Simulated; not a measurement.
# Hg2CdS4, r2SCAN: a self-consistent calculation at fixed positions

Program: an electronic-structure code (development build), plane waves with its own PAW datasets. The cell is a slab in vacuum. It was generated, and needn't be a real material.

## Input

Lengths are in Å, energies in eV and positions fractional. Keys for the starting density, mixing and convergence are left out.

```yaml
crystal:
  lattice:
    - [6.466277, 0.0, 0.0]
    - [2.525092, 5.136287, 0.0]
    - [0.0, 0.0, 17.685685]
  atoms:
    - { symbol: Hg, position: [0.598842, 0.678372, 0.230291] }
    - { symbol: Hg, position: [0.450098, 0.765103, 0.017818] }
    - { symbol: Cd, position: [0.850516, 0.06735, 0.084304] }
    - { symbol: S, position: [0.488394, 0.498375, 0.122857] }
    - { symbol: S, position: [0.922467, 0.76057, 0.222725] }
    - { symbol: S, position: [0.262266, 0.068593, 0.251077] }
    - { symbol: S, position: [0.18749, 0.228712, 0.059845] }
kpoints:
  mp_grid: { grid: [3, 4, 1], shift: [0.0, 0.0, 0.0] }
magnetization:
  spin_polarized: false
scf:
  occupations: { method: cold, width: 0.0431 }
  lower_state_search: "off"
hamiltonian:
  pseudopotentials: { kind: paw }
  xc: r2scan
basis:
  ecutwfc: 500
```

## Result

- Free energy: -39542.0413 eV per cell, -5648.8630 eV per atom (its zero depends on the PAW datasets)
- Energy extrapolated to zero smearing: -39542.0398 eV per cell
- Valence electrons: 84
- k-points at the start of the run: 7
- Spin: not polarised

Electrons near each atom are the smooth valence density's integral over a sphere (radii in Å: Hg 1.40, Cd 1.40, S 1.32). The spheres may overlap, only waves up to 11 Å⁻¹ are summed, and the values aren't ionic charges.

| Atom | Electrons |
|---|---|
| Hg 1 | 18.72 |
| Hg 2 | 18.56 |
| Cd 3 | 18.48 |
| S 4 | 5.32 |
| S 5 | 5.07 |
| S 6 | 5.01 |
| S 7 | 5.03 |

Long-wave Fourier components of the smooth valence density, as its integral over the cell times exp(-iG·r), in electrons:

| h k l | d, Å | Re | Im |
|---|---|---|---|
| 0 0 1 | 17.686 | 49.5 | -49.7 |
| 0 0 2 | 8.843 | 2.82 | -36.2 |
| 0 0 3 | 5.895 | 6.26 | -6.19 |
| 1 0 0 | 5.803 | -19.1 | 11.3 |
| 1 0 1 | 5.514 | 1.97 | 13.3 |
| 1 0 -1 | 5.514 | -21.8 | -5.13 |
| 0 1 0 | 5.136 | 10.4 | 22.5 |
| 1 1 0 | 5.130 | 12.0 | -26.1 |
| 0 1 1 | 4.933 | 25.1 | 6.24 |
| 0 1 -1 | 4.933 | -2.66 | 11.0 |
| 1 1 1 | 4.927 | 0.97 | -14.7 |
| 1 1 -1 | 4.927 | 29.1 | -9.30 |
| 1 0 2 | 4.852 | 11.1 | -8.05 |
| 1 0 -2 | 4.852 | -10.4 | -8.19 |

This state isn't known to be the ground state.
